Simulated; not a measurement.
# Al2Ag2Te4, a composed functional: a self-consistent calculation at fixed positions

Program: an electronic-structure code (development build), plane waves with its own PAW datasets. The cell is strained, with displaced atoms. It was generated, and needn't be a real material.

## Input

Lengths are in Å, energies in eV and positions fractional. Keys for the starting density, mixing and convergence are left out.

```yaml
crystal:
  lattice:
    - [-0.121508, 6.427141, -0.050455]
    - [6.414649, -0.121508, -0.090446]
    - [3.231543, 3.200218, -5.990919]
  atoms:
    - { symbol: Al, position: [0.5218, 0.49337, 0.009609] }
    - { symbol: Al, position: [0.258994, 0.732173, 0.491124] }
    - { symbol: Ag, position: [0.002612, 0.010764, 0.996744] }
    - { symbol: Ag, position: [0.75684, 0.30144, 0.489434] }
    - { symbol: Te, position: [0.446005, 0.423188, 0.668481] }
    - { symbol: Te, position: [0.64541, 0.082506, 0.213998] }
    - { symbol: Te, position: [0.876878, 0.859684, 0.73859] }
    - { symbol: Te, position: [0.121718, 0.641602, 0.221064] }
kpoints:
  mp_grid: { grid: [3, 3, 3], shift: [0.0, 0.0, 0.0] }
magnetization:
  spin_polarized: false
scf:
  occupations: { method: methfessel_paxton, width: 0.0358 }
  lower_state_search: "off"
hamiltonian:
  pseudopotentials: { kind: paw }
  xc:
    exchange: { pbe: { weight: 1.0, kappa: 1.026, mu: 0.2429 } }
    correlation: pbe
basis:
  ecutwfc: 420
```

## Result

- Free energy: -44330.5935 eV per cell, -5541.3242 eV per atom (its zero depends on the PAW datasets)
- Energy extrapolated to zero smearing: -44330.5935 eV per cell
- Valence electrons: 108
- k-points at the start of the run: 14
- Spin: not polarised

Electrons near each atom are the smooth valence density's integral over a sphere (radii in Å: Al 1.40, Ag 1.40, Te 1.40). The spheres may overlap, only waves up to 11 Å⁻¹ are summed, and the values aren't ionic charges.

| Atom | Electrons |
|---|---|
| Al 1 | 1.87 |
| Al 2 | 2.03 |
| Ag 3 | 18.25 |
| Ag 4 | 18.39 |
| Te 5 | 14.41 |
| Te 6 | 14.30 |
| Te 7 | 14.19 |
| Te 8 | 14.26 |

Long-wave Fourier components of the smooth valence density, as the integral over the cell of the density times exp(-iG·r), in electrons:

| h k l | d, Å | Re | Im |
|---|---|---|---|
| 0 0 1 | 5.918 | -2.11 | -2.17 |
| 0 1 1 | 5.705 | 24.7 | 11.4 |
| 1 0 1 | 5.685 | 16.6 | -15.3 |
| 1 0 0 | 5.606 | 13.9 | 21.1 |
| 0 1 0 | 5.569 | 9.26 | -7.32 |
| 1 -1 0 | 4.626 | 1.45 | -3.43 |
| 1 1 1 | 4.453 | 0.26 | 9.77 |
| 1 -1 -1 | 3.660 | 14.3 | -36.3 |
| 1 -1 1 | 3.629 | 24.2 | 47.8 |
| 1 1 2 | 3.613 | 44.0 | -44.4 |
| 1 1 0 | 3.505 | 34.1 | 33.3 |
| 0 1 2 | 3.404 | 4.13 | -16.2 |
| 1 0 2 | 3.387 | 7.38 | 14.8 |
| 1 0 -1 | 3.337 | 18.9 | -9.26 |

This state isn't known to be the ground state.
